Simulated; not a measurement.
# Br4Zn8N4, PBE: a self-consistent calculation at fixed positions

Program: an electronic-structure code (development build), plane waves with its own PAW datasets. The cell matches entry 4003882 of the Crystallography Open Database, at 1.042 times its volume per atom.

## Input

Lengths are in Å, energies in eV and positions fractional. Keys for the starting density, mixing and convergence are left out.

```yaml
crystal:
  lattice:
    - [6.308563, 0.0, 0.0]
    - [0.0, 7.75643, 0.0]
    - [0.0, 0.0, 6.178783]
  atoms:
    - { symbol: Br, position: [0.41911, 0.37961, 0.37573] }
    - { symbol: Br, position: [0.58089, 0.62039, 0.87573] }
    - { symbol: Br, position: [0.08089, 0.87961, 0.87573] }
    - { symbol: Br, position: [0.91911, 0.12039, 0.37573] }
    - { symbol: Zn, position: [0.63142, 0.68223, 0.344] }
    - { symbol: Zn, position: [0.36858, 0.31777, 0.844] }
    - { symbol: Zn, position: [0.86858, 0.18223, 0.844] }
    - { symbol: Zn, position: [0.13142, 0.81777, 0.344] }
    - { symbol: Zn, position: [0.482, 0.96882, 0.6555] }
    - { symbol: Zn, position: [0.518, 0.03118, 0.1555] }
    - { symbol: Zn, position: [0.018, 0.46882, 0.1555] }
    - { symbol: Zn, position: [0.982, 0.53118, 0.6555] }
    - { symbol: "N", position: [0.432, 0.8735, 0.3745] }
    - { symbol: "N", position: [0.568, 0.1265, 0.8745] }
    - { symbol: "N", position: [0.068, 0.3735, 0.8745] }
    - { symbol: "N", position: [0.932, 0.6265, 0.3745] }
kpoints:
  mp_grid: { grid: [3, 3, 3], shift: [0.0, 0.0, 0.0] }
magnetization:
  spin_polarized: false
scf:
  occupations: { method: fermi_dirac }
  lower_state_search: "off"
hamiltonian:
  pseudopotentials: { kind: paw }
  xc: pbe
basis:
  ecutwfc: 420
```

## Result

- Free energy: -39226.9089 eV per cell, -2451.6818 eV per atom (its zero depends on the PAW datasets)
- Energy extrapolated to zero smearing: -39226.9089 eV per cell
- Valence electrons: 144
- k-points at the start of the run: 8
- Spin: not polarised

Electrons near each atom are the smooth valence density's integral over a sphere (radii in Å: Br 1.40, Zn 1.40, N 1.02). The spheres may overlap, only waves up to 11 Å⁻¹ are summed, and the values aren't ionic charges.

| Atom | Electrons |
|---|---|
| Br 1 | 6.06 |
| Br 2 | 6.06 |
| Br 3 | 6.06 |
| Br 4 | 6.06 |
| Zn 5 | 11.46 |
| Zn 6 | 11.46 |
| Zn 7 | 11.46 |
| Zn 8 | 11.46 |
| Zn 9 | 11.60 |
| Zn 10 | 11.60 |
| Zn 11 | 11.60 |
| Zn 12 | 11.60 |
| N 13 | 4.91 |
| N 14 | 4.91 |
| N 15 | 4.91 |
| N 16 | 4.91 |

Long-wave Fourier components of the smooth valence density, as its integral over the cell times exp(-iG·r), in electrons:

| h k l | d, Å | Re | Im |
|---|---|---|---|
| 1 1 0 | 4.894 | -26.7 | 0.00 |
| 1 -1 0 | 4.894 | -26.7 | 0.00 |
| 0 1 1 | 4.833 | 23.4 | -24.1 |
| 0 1 -1 | 4.833 | -23.4 | -24.1 |
| 0 2 0 | 3.878 | 10.6 | 0.00 |
| 1 1 1 | 3.837 | -5.29 | 7.85 |
| 1 1 -1 | 3.837 | 5.29 | 7.85 |
| 1 -1 1 | 3.837 | -5.29 | 7.85 |
| 1 -1 -1 | 3.837 | 5.29 | 7.85 |
| 1 2 0 | 3.304 | 33.8 | 0.00 |
| 1 -2 0 | 3.304 | -33.8 | 0.00 |
| 2 0 0 | 3.154 | 46.9 | 0.00 |
| 0 0 2 | 3.089 | -25.6 | 26.5 |
| 2 1 0 | 2.922 | 27.4 | 0.00 |

This state isn't known to be the ground state.
